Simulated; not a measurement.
# Te8S8, a composed functional: a self-consistent calculation at fixed positions

Program: an electronic-structure code (development build), plane waves with its own PAW datasets. The cell is a known structure type with other elements put in, at an estimated volume. It was generated, and needn't be a real material.

## Input

Lengths are in Å, energies in eV and positions fractional. Keys for the starting density, mixing and convergence are left out.

```yaml
crystal:
  lattice:
    - [7.361878, 0.0, 0.0]
    - [0.0, 7.361878, 0.0]
    - [0.0, 0.0, 7.590863]
  atoms:
    - { symbol: Te, position: [0.0, 0.0, 0.25] }
    - { symbol: Te, position: [0.0, 0.0, 0.75] }
    - { symbol: Te, position: [0.0, 0.5, 0.0] }
    - { symbol: Te, position: [0.5, 0.0, 0.5] }
    - { symbol: Te, position: [0.475, 0.25, 0.0] }
    - { symbol: Te, position: [0.75, 0.475, 0.5] }
    - { symbol: Te, position: [0.525, 0.75, 0.0] }
    - { symbol: Te, position: [0.25, 0.525, 0.5] }
    - { symbol: S, position: [0.2, 0.32, 0.22] }
    - { symbol: S, position: [0.68, 0.2, 0.72] }
    - { symbol: S, position: [0.8, 0.68, 0.22] }
    - { symbol: S, position: [0.32, 0.8, 0.72] }
    - { symbol: S, position: [0.8, 0.68, 0.78] }
    - { symbol: S, position: [0.32, 0.8, 0.28] }
    - { symbol: S, position: [0.2, 0.32, 0.78] }
    - { symbol: S, position: [0.68, 0.2, 0.28] }
kpoints:
  mp_grid: { grid: [3, 3, 3], shift: [0.0, 0.0, 0.0] }
magnetization:
  spin_polarized: false
scf:
  occupations: { method: fermi_dirac, width: 0.0104 }
  lower_state_search: "off"
hamiltonian:
  pseudopotentials: { kind: paw }
  xc: { exchange: r2scan, correlation: pbesol }
basis:
  ecutwfc: 500
```

## Result

- Free energy: -63298.5342 eV per cell, -3956.1584 eV per atom (its zero depends on the PAW datasets)
- Energy extrapolated to zero smearing: -63298.5342 eV per cell
- Valence electrons: 176
- k-points at the start of the run: 6
- Spin: not polarised

Electrons near each atom are the smooth valence density's integral over a sphere (radii in Å: Te 1.40, S 1.32). The spheres may overlap, only waves up to 11 Å⁻¹ are summed, and the values aren't ionic charges.

| Atom | Electrons |
|---|---|
| Te 1 | 13.85 |
| Te 2 | 13.85 |
| Te 3 | 14.02 |
| Te 4 | 14.02 |
| Te 5 | 13.95 |
| Te 6 | 13.95 |
| Te 7 | 13.95 |
| Te 8 | 13.95 |
| S 9 | 5.32 |
| S 10 | 5.32 |
| S 11 | 5.32 |
| S 12 | 5.32 |
| S 13 | 5.32 |
| S 14 | 5.32 |
| S 15 | 5.32 |
| S 16 | 5.32 |

Long-wave Fourier components of the smooth valence density, as its integral over the cell times exp(-iG·r), in electrons:

| h k l | d, Å | Re | Im |
|---|---|---|---|
| 0 1 0 | 7.362 | -2.05 | 0.00 |
| 1 0 0 | 7.362 | -2.05 | 0.00 |
| 0 1 1 | 5.285 | -2.83 | 0.00 |
| 0 1 -1 | 5.285 | -2.83 | 0.00 |
| 1 0 1 | 5.285 | 2.83 | 0.00 |
| 1 0 -1 | 5.285 | 2.83 | 0.00 |
| 1 1 0 | 5.206 | -4.61 | 0.00 |
| 1 -1 0 | 5.206 | -4.61 | 0.00 |
| 1 1 1 | 4.293 | -12.4 | 0.00 |
| 1 1 -1 | 4.293 | -12.4 | 0.00 |
| 1 -1 1 | 4.293 | 12.4 | 0.00 |
| 1 -1 -1 | 4.293 | 12.4 | 0.00 |
| 0 0 2 | 3.795 | 18.8 | 0.00 |
| 0 2 0 | 3.681 | 23.0 | 0.00 |

This state isn't known to be the ground state.
